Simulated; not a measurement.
# TlHgN3O6, a composed functional: a self-consistent calculation at fixed positions

Program: an electronic-structure code (development build), plane waves with its own PAW datasets. The cell is strained, with displaced atoms. It was generated, and needn't be a real material.

## Input

Lengths are in Å, energies in eV and positions fractional. Keys for the starting density, mixing and convergence are left out.

```yaml
crystal:
  lattice:
    - [5.293342, -0.038232, -0.08903]
    - [-0.038232, 5.252165, 0.037189]
    - [-0.08903, 0.037189, 5.294383]
  atoms:
    - { symbol: Tl, position: [0.992401, 0.006871, 0.009487] }
    - { symbol: Hg, position: [0.50336, 0.505666, 0.505808] }
    - { symbol: "N", position: [0.99271, 0.496732, 0.503008] }
    - { symbol: "N", position: [0.50688, 0.997922, 0.509501] }
    - { symbol: "N", position: [0.500299, 0.504429, 0.000721] }
    - { symbol: O, position: [0.006505, 0.257757, 0.496265] }
    - { symbol: O, position: [0.992758, 0.757915, 0.505612] }
    - { symbol: O, position: [0.50261, 0.992189, 0.247239] }
    - { symbol: O, position: [0.504991, 0.002118, 0.76128] }
    - { symbol: O, position: [0.250316, 0.506281, 0.004596] }
    - { symbol: O, position: [0.77272, 0.501548, 0.996901] }
kpoints:
  mp_grid: { grid: [4, 4, 4], shift: [0.0, 0.5, 0.0] }
magnetization:
  spin_polarized: false
scf:
  occupations: { method: fermi_dirac }
  lower_state_search: "off"
hamiltonian:
  pseudopotentials: { kind: paw }
  xc: { exchange: r2scan, correlation: pbesol }
basis:
  ecutwfc: 500
```

## Result

- Free energy: -29864.8063 eV per cell, -2714.9824 eV per atom (its zero depends on the PAW datasets)
- Energy extrapolated to zero smearing: -29864.5874 eV per cell
- Valence electrons: 84
- k-points at the start of the run: 32
- Spin: not polarised

Electrons near each atom are the smooth valence density's integral over a sphere (radii in Å: Tl 1.40, Hg 1.40, N 1.02, O 0.95). The spheres may overlap, only waves up to 11 Å⁻¹ are summed, and the values aren't ionic charges.

| Atom | Electrons |
|---|---|
| Tl 1 | 11.11 |
| Hg 2 | 18.54 |
| N 3 | 5.54 |
| N 4 | 5.29 |
| N 5 | 5.20 |
| O 6 | 5.84 |
| O 7 | 5.63 |
| O 8 | 5.61 |
| O 9 | 5.70 |
| O 10 | 5.72 |
| O 11 | 5.54 |

Long-wave Fourier components of the smooth valence density, as its integral over the cell times exp(-iG·r), in electrons:

| h k l | d, Å | Re | Im |
|---|---|---|---|
| 0 0 1 | 5.292 | -10.3 | 0.31 |
| 1 0 0 | 5.291 | -10.2 | 1.50 |
| 0 1 0 | 5.251 | -10.9 | 0.74 |
| 1 0 -1 | 3.806 | 10.4 | 0.79 |
| 1 -1 0 | 3.754 | 9.35 | 1.55 |
| 0 1 1 | 3.753 | 10.1 | -1.38 |
| 0 1 -1 | 3.702 | 9.99 | 0.30 |
| 1 1 0 | 3.701 | 8.70 | -0.92 |
| 1 0 1 | 3.680 | 9.53 | -1.33 |
| 1 -1 -1 | 3.111 | 1.48 | 0.70 |
| 1 1 -1 | 3.053 | 3.54 | 0.99 |
| 1 -1 1 | 3.014 | 2.77 | 0.28 |
| 1 1 1 | 3.014 | 2.77 | 0.58 |
| 0 0 2 | 2.646 | 33.0 | -1.72 |

This state isn't known to be the ground state.
